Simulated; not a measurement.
# Cr4Cl8, r2SCAN: a self-consistent calculation at fixed positions

Program: an electronic-structure code (development build), plane waves with its own PAW datasets. The cell is strained, with displaced atoms. It was generated, and needn't be a real material.

## Input

Lengths are in Å, energies in eV and positions fractional. Keys for the starting density, mixing and convergence are left out.

```yaml
crystal:
  lattice:
    - [5.860148, -0.015369, 0.016754]
    - [-0.017041, 6.473566, -0.023204]
    - [0.019564, -0.024437, 6.807152]
  atoms:
    - { symbol: Cr, position: [0.986263, 0.00093, 0.006646] }
    - { symbol: Cr, position: [0.02179, 0.992675, 0.47127] }
    - { symbol: Cr, position: [0.49417, 0.522805, 0.249147] }
    - { symbol: Cr, position: [0.493594, 0.496947, 0.77401] }
    - { symbol: Cl, position: [0.307463, 0.371785, 0.003006] }
    - { symbol: Cl, position: [0.288833, 0.355356, 0.495143] }
    - { symbol: Cl, position: [0.722879, 0.654567, 0.997558] }
    - { symbol: Cl, position: [0.734237, 0.656518, 0.494608] }
    - { symbol: Cl, position: [0.780284, 0.122897, 0.236688] }
    - { symbol: Cl, position: [0.770873, 0.148906, 0.75308] }
    - { symbol: Cl, position: [0.233963, 0.868488, 0.214504] }
    - { symbol: Cl, position: [0.235793, 0.852012, 0.75574] }
kpoints:
  mp_grid: { grid: [3, 3, 3], shift: [0.0, 0.5, 0.0] }
magnetization:
  spin_polarized: false
scf:
  occupations: { method: gaussian, width: 0.073 }
  lower_state_search: "off"
hamiltonian:
  pseudopotentials: { kind: paw }
  xc: r2scan
basis:
  ecutwfc: 500
```

## Result

- Free energy: -22203.2592 eV per cell, -1850.2716 eV per atom (its zero depends on the PAW datasets)
- Energy extrapolated to zero smearing: -22203.2351 eV per cell
- Valence electrons: 112
- k-points at the start of the run: 14
- Spin: not polarised

Electrons near each atom are the smooth valence density's integral over a sphere (radii in Å: Cr 1.40, Cl 1.28). The spheres may overlap, only waves up to 11 Å⁻¹ are summed, and the values aren't ionic charges.

| Atom | Electrons |
|---|---|
| Cr 1 | 13.49 |
| Cr 2 | 13.08 |
| Cr 3 | 13.32 |
| Cr 4 | 13.43 |
| Cl 5 | 6.46 |
| Cl 6 | 6.28 |
| Cl 7 | 6.33 |
| Cl 8 | 6.26 |
| Cl 9 | 6.39 |
| Cl 10 | 6.25 |
| Cl 11 | 6.36 |
| Cl 12 | 6.25 |

Long-wave Fourier components of the smooth valence density, as the integral over the cell of the density times exp(-iG·r), in electrons:

| h k l | d, Å | Re | Im |
|---|---|---|---|
| 0 0 1 | 6.807 | 4.33 | -3.13 |
| 0 1 0 | 6.473 | 1.07 | 3.18 |
| 1 0 0 | 5.860 | -2.20 | -1.18 |
| 0 1 -1 | 4.708 | -2.77 | 3.60 |
| 0 1 1 | 4.674 | 1.22 | -2.91 |
| 1 0 1 | 4.454 | -2.53 | -0.85 |
| 1 0 -1 | 4.429 | -1.95 | 4.45 |
| 1 -1 0 | 4.356 | 49.1 | 1.40 |
| 1 1 0 | 4.333 | 48.5 | 0.85 |
| 1 -1 1 | 3.684 | 2.81 | -1.26 |
| 1 1 -1 | 3.656 | 5.87 | 3.33 |
| 1 1 1 | 3.654 | 2.63 | 0.01 |
| 1 -1 -1 | 3.654 | -0.66 | 6.38 |
| 0 0 2 | 3.404 | 0.18 | 4.14 |

This state isn't known to be the ground state. Spin polarisation was switched off, and a magnetic state may lie much lower.
